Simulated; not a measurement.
# Ba2FeMoO6, r2SCAN: a self-consistent calculation at fixed positions

Program: an electronic-structure code (development build), plane waves with its own PAW datasets. The cell is a slab in vacuum. It was generated, and needn't be a real material.

## Input

Lengths are in Å, energies in eV and positions fractional. Keys for the starting density, mixing and convergence are left out.

```yaml
crystal:
  lattice:
    - [5.972945, 0.0, 0.0]
    - [-2.919466, 5.080744, 0.0]
    - [0.0, 0.0, 20.84117107]
  atoms:
    - { symbol: Ba, position: [0.599009, 0.41185, 0.46126626] }
    - { symbol: Ba, position: [0.91163, 0.047698, 0.57646723] }
    - { symbol: Fe, position: [0.251698, 0.694754, 0.50808278], spin: 4.0 }
    - { symbol: Mo, position: [0.968567, 0.048154, 0.40784656], spin: -2.0 }
    - { symbol: O, position: [0.127973, 0.904513, 0.46931561] }
    - { symbol: O, position: [0.946624, 0.566094, 0.59215344] }
    - { symbol: O, position: [0.440396, 0.505138, 0.57827617] }
    - { symbol: O, position: [0.591513, 0.896671, 0.45581579] }
    - { symbol: O, position: [0.119045, 0.372885, 0.45993829] }
    - { symbol: O, position: [0.409568, 0.063924, 0.57548735] }
kpoints:
  mp_grid: { grid: [4, 4, 1], shift: [0.0, 0.5, 0.0] }
magnetization:
  spin_polarized: true
scf:
  occupations: { method: fermi_dirac }
hamiltonian:
  pseudopotentials: { kind: paw }
  xc: r2scan
efield:
  axis: 3
  dipole_correction: true
basis:
  ecutwfc: 500
```

## Result

- Free energy: -24789.3716 eV per cell, -2478.9372 eV per atom (its zero depends on the PAW datasets)
- Energy extrapolated to zero smearing: -24789.3212 eV per cell
- Valence electrons: 86
- k-points at the start of the run: 8
- Spin: collinear
- Total spin moment of the cell: about 4.0 μB

Electrons near each atom are the smooth valence density's integral over a sphere (radii in Å: Ba 1.40, Fe 1.40, Mo 1.40, O 0.95). The spheres may overlap, only waves up to 11 Å⁻¹ are summed, and the values aren't ionic charges. The spin moments are the program's own, from other spheres that don't overlap.

| Atom | Electrons | Spin moment, μB |
|---|---|---|
| Ba 1 | 7.34 | -0.02 |
| Ba 2 | 7.30 | -0.01 |
| Fe 3 | 15.44 | 3.62 |
| Mo 4 | 12.54 | -1.35 |
| O 5 | 5.68 | 0.07 |
| O 6 | 5.32 | 1.00 |
| O 7 | 5.37 | 0.84 |
| O 8 | 5.58 | 0.03 |
| O 9 | 5.71 | 0.04 |
| O 10 | 5.35 | 0.95 |

Long-wave Fourier components of the smooth valence density, as its integral over the cell times exp(-iG·r), in electrons:

| h k l | d, Å | Re | Im |
|---|---|---|---|
| 0 0 1 | 20.841 | -78.4 | 0.08 |
| 0 0 2 | 10.421 | 58.4 | 0.21 |
| 0 0 3 | 6.947 | -32.8 | -1.38 |
| 0 0 4 | 5.210 | 9.29 | 3.76 |
| 1 0 0 | 5.179 | 9.38 | -12.5 |
| 1 -1 0 | 5.120 | 0.28 | 8.16 |
| 0 1 0 | 5.081 | 6.03 | 7.18 |
| 1 0 1 | 5.026 | -5.75 | 8.57 |
| 1 0 -1 | 5.026 | -8.95 | 17.3 |
| 1 -1 1 | 4.972 | 5.49 | -12.9 |
| 1 -1 -1 | 4.972 | -2.56 | -2.08 |
| 0 1 1 | 4.936 | -6.62 | -14.0 |
| 0 1 -1 | 4.936 | -2.48 | -1.66 |
| 1 0 2 | 4.638 | -0.64 | -6.75 |

This state isn't known to be the ground state.
